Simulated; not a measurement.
# In2Li2O4, r2SCAN: a self-consistent calculation at fixed positions

Program: an electronic-structure code (development build), plane waves with its own PAW datasets. The cell is a slab in vacuum. It was generated, and needn't be a real material.

## Input

Lengths are in Å, energies in eV and positions fractional. Keys for the starting density, mixing and convergence are left out.

```yaml
crystal:
  lattice:
    - [4.423902, 0.0, 0.0]
    - [-2.571157, -5.24812, 0.0]
    - [0.0, 0.0, 20.46283045]
  atoms:
    - { symbol: In, position: [0.096531, 0.220539, 0.53315941] }
    - { symbol: In, position: [0.35468, 0.806547, 0.5846127] }
    - { symbol: Li, position: [0.5601, 0.073871, 0.4250807] }
    - { symbol: Li, position: [0.775681, 0.633198, 0.47593644] }
    - { symbol: O, position: [0.839706, 0.779453, 0.57412866] }
    - { symbol: O, position: [0.056685, 0.074682, 0.41538731] }
    - { symbol: O, position: [0.5602, 0.212229, 0.52900259] }
    - { symbol: O, position: [0.2926, 0.641745, 0.47223181] }
kpoints:
  mp_grid: { grid: [5, 4, 1], shift: [0.5, 0.5, 0.0] }
magnetization:
  spin_polarized: false
scf:
  occupations: { method: fermi_dirac }
  lower_state_search: "off"
hamiltonian:
  pseudopotentials: { kind: paw }
  xc: r2scan
efield:
  axis: 3
  dipole_correction: true
basis:
  ecutwfc: 500
```

## Result

- Free energy: -13904.9875 eV per cell, -1738.1234 eV per atom (its zero depends on the PAW datasets)
- Energy extrapolated to zero smearing: -13904.8979 eV per cell
- Valence electrons: 56
- k-points at the start of the run: 10
- Spin: not polarised

Electrons near each atom are the smooth valence density's integral over a sphere (radii in Å: In 1.40, Li 1.40, O 0.95). The spheres may overlap, only waves up to 11 Å⁻¹ are summed, and the values aren't ionic charges.

| Atom | Electrons |
|---|---|
| In 1 | 11.25 |
| In 2 | 11.26 |
| Li 3 | 2.56 |
| Li 4 | 2.68 |
| O 5 | 5.54 |
| O 6 | 5.38 |
| O 7 | 5.59 |
| O 8 | 5.45 |

Long-wave Fourier components of the smooth valence density, as its integral over the cell times exp(-iG·r), in electrons:

| h k l | d, Å | Re | Im |
|---|---|---|---|
| 0 0 1 | 20.463 | -51.3 | 6.96 |
| 0 0 2 | 10.231 | 38.9 | -12.1 |
| 0 0 3 | 6.821 | -22.5 | 14.3 |
| 0 1 0 | 5.248 | 9.83 | 2.22 |
| 0 0 4 | 5.116 | 6.61 | -13.6 |
| 0 1 1 | 5.084 | -13.3 | -0.72 |
| 0 1 -1 | 5.084 | -3.20 | -1.20 |
| 0 1 2 | 4.670 | 11.7 | -2.99 |
| 0 1 -2 | 4.670 | -3.64 | -1.62 |
| 1 -1 0 | 4.172 | 1.06 | 6.13 |
| 0 1 3 | 4.159 | -5.00 | 7.75 |
| 0 1 -3 | 4.159 | 7.85 | 4.78 |
| 0 0 5 | 4.093 | 5.10 | 10.8 |
| 1 -1 1 | 4.088 | -1.43 | -8.57 |

This state isn't known to be the ground state.
